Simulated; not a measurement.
# NaOCNCa, a composed functional: a self-consistent calculation at fixed positions

Program: an electronic-structure code (development build), plane waves with its own PAW datasets. The cell is a crystal's, with a point defect. It was generated, and needn't be a real material.

## Input

Lengths are in Å, energies in eV and positions fractional. Keys for the starting density, mixing and convergence are left out.

```yaml
crystal:
  lattice:
    - [1.340351, -3.910759, -0.001249]
    - [-0.033518, 2.179321, -3.490714]
    - [4.966596, 3.945933, 0.083312]
  atoms:
    - { symbol: Na, position: [0.533019, 0.512145, 0.509765] }
    - { symbol: O, position: [0.902278, 0.076158, 0.746269] }
    - { symbol: C, position: [0.995202, 0.998933, 0.996172] }
    - { symbol: "N", position: [0.105558, 0.947484, 0.248246] }
    - { symbol: Ca, position: [0.664585, 0.272216, 0.049588] }
kpoints:
  mp_grid: { grid: [5, 5, 3], shift: [0.5, 0.5, 0.0] }
magnetization:
  spin_polarized: false
scf:
  occupations: { method: fermi_dirac }
  lower_state_search: "off"
hamiltonian:
  pseudopotentials: { kind: paw }
  xc: { exchange: { rpw86: 0.45, rpbe: 0.55 }, correlation: vwn5 }
basis:
  ecutwfc: 420
```

## Result

- Free energy: -4581.8753 eV per cell, -916.3751 eV per atom (its zero depends on the PAW datasets)
- Energy extrapolated to zero smearing: -4581.8070 eV per cell
- Valence electrons: 34
- k-points at the start of the run: 38
- Spin: not polarised

Electrons near each atom are the smooth valence density's integral over a sphere (radii in Å: Na 1.40, O 0.95, C 1.06, N 1.02, Ca 1.40). The spheres may overlap, only waves up to 11 Å⁻¹ are summed, and the values aren't ionic charges.

| Atom | Electrons |
|---|---|
| Na 1 | 8.19 |
| O 2 | 5.62 |
| C 3 | 4.22 |
| N 4 | 4.80 |
| Ca 5 | 8.66 |

Long-wave Fourier components of the smooth valence density, as its integral over the cell times exp(-iG·r), in electrons:

| h k l | d, Å | Re | Im |
|---|---|---|---|
| 0 0 1 | 5.885 | 3.10 | -1.00 |
| 1 -1 -1 | 3.503 | -0.39 | -5.11 |
| 0 1 0 | 3.500 | 2.76 | -6.72 |
| 1 0 0 | 3.488 | -0.52 | 7.44 |
| 1 0 -1 | 3.333 | 9.66 | 2.09 |
| 1 -1 0 | 3.318 | 8.73 | -3.61 |
| 0 1 1 | 3.272 | 9.90 | -5.58 |
| 0 0 2 | 2.942 | 5.62 | -4.32 |
| 0 1 -1 | 2.800 | 6.45 | -6.00 |
| 1 -1 -2 | 2.774 | 3.28 | -6.17 |
| 1 0 1 | 2.751 | 2.63 | 4.42 |
| 1 0 -2 | 2.535 | -14.4 | 2.27 |
| 1 -1 1 | 2.517 | -14.7 | -0.44 |
| 0 1 2 | 2.478 | -13.7 | -1.51 |

This state isn't known to be the ground state.
